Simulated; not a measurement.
# F4Rb4Hg6, r2SCAN: a self-consistent calculation at fixed positions

Program: an electronic-structure code (development build), plane waves with its own PAW datasets. The cell is disordered. It was generated, and needn't be a real material.

## Input

Lengths are in Å, energies in eV and positions fractional. Keys for the starting density, mixing and convergence are left out.

```yaml
crystal:
  lattice:
    - [6.791078, -0.340118, -0.87129]
    - [0.043089, 8.591101, -1.247759]
    - [0.128063, -2.047867, 7.268769]
  atoms:
    - { symbol: F, position: [0.859197, 0.929083, 0.754783] }
    - { symbol: F, position: [0.587585, 0.882753, 0.671566] }
    - { symbol: F, position: [0.583298, 0.364389, 0.927121] }
    - { symbol: F, position: [0.70832, 0.231878, 0.041096] }
    - { symbol: Rb, position: [0.264104, 0.587571, 0.047133] }
    - { symbol: Rb, position: [0.055453, 0.396424, 0.398372] }
    - { symbol: Rb, position: [0.256825, 0.08731, 0.808327] }
    - { symbol: Rb, position: [0.795924, 0.772623, 0.325239] }
    - { symbol: Hg, position: [0.118378, 0.981547, 0.169377] }
    - { symbol: Hg, position: [0.536437, 0.3952, 0.307232] }
    - { symbol: Hg, position: [0.868295, 0.324504, 0.765221] }
    - { symbol: Hg, position: [0.498987, 0.099016, 0.384649] }
    - { symbol: Hg, position: [0.867489, 0.673897, 0.800072] }
    - { symbol: Hg, position: [0.649931, 0.952389, 0.010732] }
kpoints:
  mp_grid: { grid: [3, 3, 3], shift: [0.5, 0.5, 0.0] }
magnetization:
  spin_polarized: false
scf:
  occupations: { method: fermi_dirac }
  lower_state_search: "off"
hamiltonian:
  pseudopotentials: { kind: paw }
  xc: r2scan
basis:
  ecutwfc: 500
```

## Result

- Free energy: -99318.2943 eV per cell, -7094.1639 eV per atom (its zero depends on the PAW datasets)
- Energy extrapolated to zero smearing: -99318.2792 eV per cell
- Valence electrons: 184
- k-points at the start of the run: 14
- Spin: not polarised

Electrons near each atom are the smooth valence density's integral over a sphere (radii in Å: F 0.96, Rb 1.40, Hg 1.40). The spheres may overlap, only waves up to 11 Å⁻¹ are summed, and the values aren't ionic charges.

| Atom | Electrons |
|---|---|
| F 1 | 6.70 |
| F 2 | 6.68 |
| F 3 | 6.69 |
| F 4 | 6.69 |
| Rb 5 | 7.46 |
| Rb 6 | 7.46 |
| Rb 7 | 7.46 |
| Rb 8 | 7.46 |
| Hg 9 | 18.58 |
| Hg 10 | 18.56 |
| Hg 11 | 18.54 |
| Hg 12 | 18.60 |
| Hg 13 | 18.59 |
| Hg 14 | 18.57 |

Long-wave Fourier components of the smooth valence density, as its integral over the cell times exp(-iG·r), in electrons:

| h k l | d, Å | Re | Im |
|---|---|---|---|
| 0 1 0 | 7.912 | 22.3 | -16.1 |
| 0 0 1 | 6.857 | 24.3 | -2.52 |
| 1 0 0 | 6.809 | -9.92 | 41.8 |
| 0 1 -1 | 6.727 | 23.7 | 21.5 |
| 1 -1 0 | 5.349 | -5.59 | -24.7 |
| 1 0 -1 | 5.128 | 37.9 | -20.5 |
| 1 1 0 | 4.992 | -12.9 | 15.5 |
| 1 1 -1 | 4.913 | -0.40 | 27.8 |
| 1 -1 1 | 4.668 | -13.7 | -6.91 |
| 1 0 1 | 4.581 | -19.7 | 39.1 |
| 0 1 1 | 4.369 | -1.86 | -0.89 |
| 0 2 -1 | 4.269 | 7.04 | 30.5 |
| 0 2 0 | 3.956 | 17.1 | 25.0 |
| 1 -1 -1 | 3.876 | 14.2 | 18.0 |

This state isn't known to be the ground state.
